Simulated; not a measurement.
# Gd4Pb3BiAu4, r2SCAN: a self-consistent calculation at fixed positions

Program: an electronic-structure code (development build), plane waves with its own PAW datasets. The cell is a crystal's, with a point defect. It was generated, and needn't be a real material.

## Input

Lengths are in Å, energies in eV and positions fractional. Keys for the starting density, mixing and convergence are left out.

```yaml
crystal:
  lattice:
    - [-6.798881, 0.027144, -0.052692]
    - [0.052692, 0.018275, 6.659878]
    - [3.398643, 6.777227, 3.37456]
  atoms:
    - { symbol: Gd, position: [0.725385, 0.25097, 0.491485] }
    - { symbol: Gd, position: [0.217561, 0.750984, 0.477388] }
    - { symbol: Gd, position: [0.027998, 0.475161, 0.00998] }
    - { symbol: Gd, position: [0.485064, 0.00826, 0.983751] }
    - { symbol: Pb, position: [0.02065, 0.025388, 0.980266] }
    - { symbol: Pb, position: [0.478834, 0.519819, 0.976026] }
    - { symbol: Pb, position: [0.782311, 0.721554, 0.533926] }
    - { symbol: Bi, position: [0.268573, 0.202348, 0.523245] }
    - { symbol: Au, position: [0.860917, 0.081178, 0.284771] }
    - { symbol: Au, position: [0.360353, 0.626247, 0.284473] }
    - { symbol: Au, position: [0.610788, 0.848738, 0.754265] }
    - { symbol: Au, position: [0.145717, 0.365867, 0.757348] }
kpoints:
  mp_grid: { grid: [3, 3, 3], shift: [0.5, 0.5, 0.5] }
magnetization:
  spin_polarized: false
scf:
  occupations: { method: fermi_dirac }
  lower_state_search: standard
hamiltonian:
  pseudopotentials: { kind: paw }
  xc: r2scan
basis:
  ecutwfc: 500
```

## Result

- Free energy: -138187.8683 eV per cell, -11515.6557 eV per atom (its zero depends on the PAW datasets)
- Energy extrapolated to zero smearing: -138187.5696 eV per cell
- Valence electrons: 205
- k-points at the start of the run: 14
- Spin: not polarised

Electrons near each atom are the smooth valence density's integral over a sphere (radii in Å: Gd 1.40, Pb 1.40, Bi 1.40, Au 1.40). The spheres may overlap, only waves up to 11 Å⁻¹ are summed, and the values aren't ionic charges.

| Atom | Electrons |
|---|---|
| Gd 1 | 15.87 |
| Gd 2 | 16.05 |
| Gd 3 | 15.86 |
| Gd 4 | 15.92 |
| Pb 5 | 12.21 |
| Pb 6 | 12.23 |
| Pb 7 | 12.23 |
| Bi 8 | 13.04 |
| Au 9 | 18.06 |
| Au 10 | 18.06 |
| Au 11 | 18.08 |
| Au 12 | 18.20 |

Long-wave Fourier components of the smooth valence density, as its integral over the cell times exp(-iG·r), in electrons:

| h k l | d, Å | Re | Im |
|---|---|---|---|
| 0 0 1 | 6.781 | -6.71 | 6.13 |
| 1 0 0 | 6.097 | -1.14 | -10.6 |
| 1 0 -1 | 6.058 | -2.50 | -1.15 |
| 0 1 1 | 5.991 | 0.73 | -5.84 |
| 0 1 0 | 5.965 | 3.19 | 0.93 |
| 1 -1 -1 | 4.795 | 0.77 | 2.24 |
| 1 1 0 | 4.720 | -1.77 | 3.86 |
| 1 -1 0 | 3.918 | -7.89 | 48.9 |
| 1 -1 -2 | 3.912 | -3.20 | -54.0 |
| 1 1 1 | 3.892 | -10.0 | -65.3 |
| 1 1 -1 | 3.857 | -29.2 | 51.1 |
| 1 0 1 | 3.779 | -0.45 | -9.96 |
| 1 0 -2 | 3.751 | -0.71 | 0.11 |
| 0 1 2 | 3.750 | -1.81 | -3.69 |

This state isn't known to be the ground state.
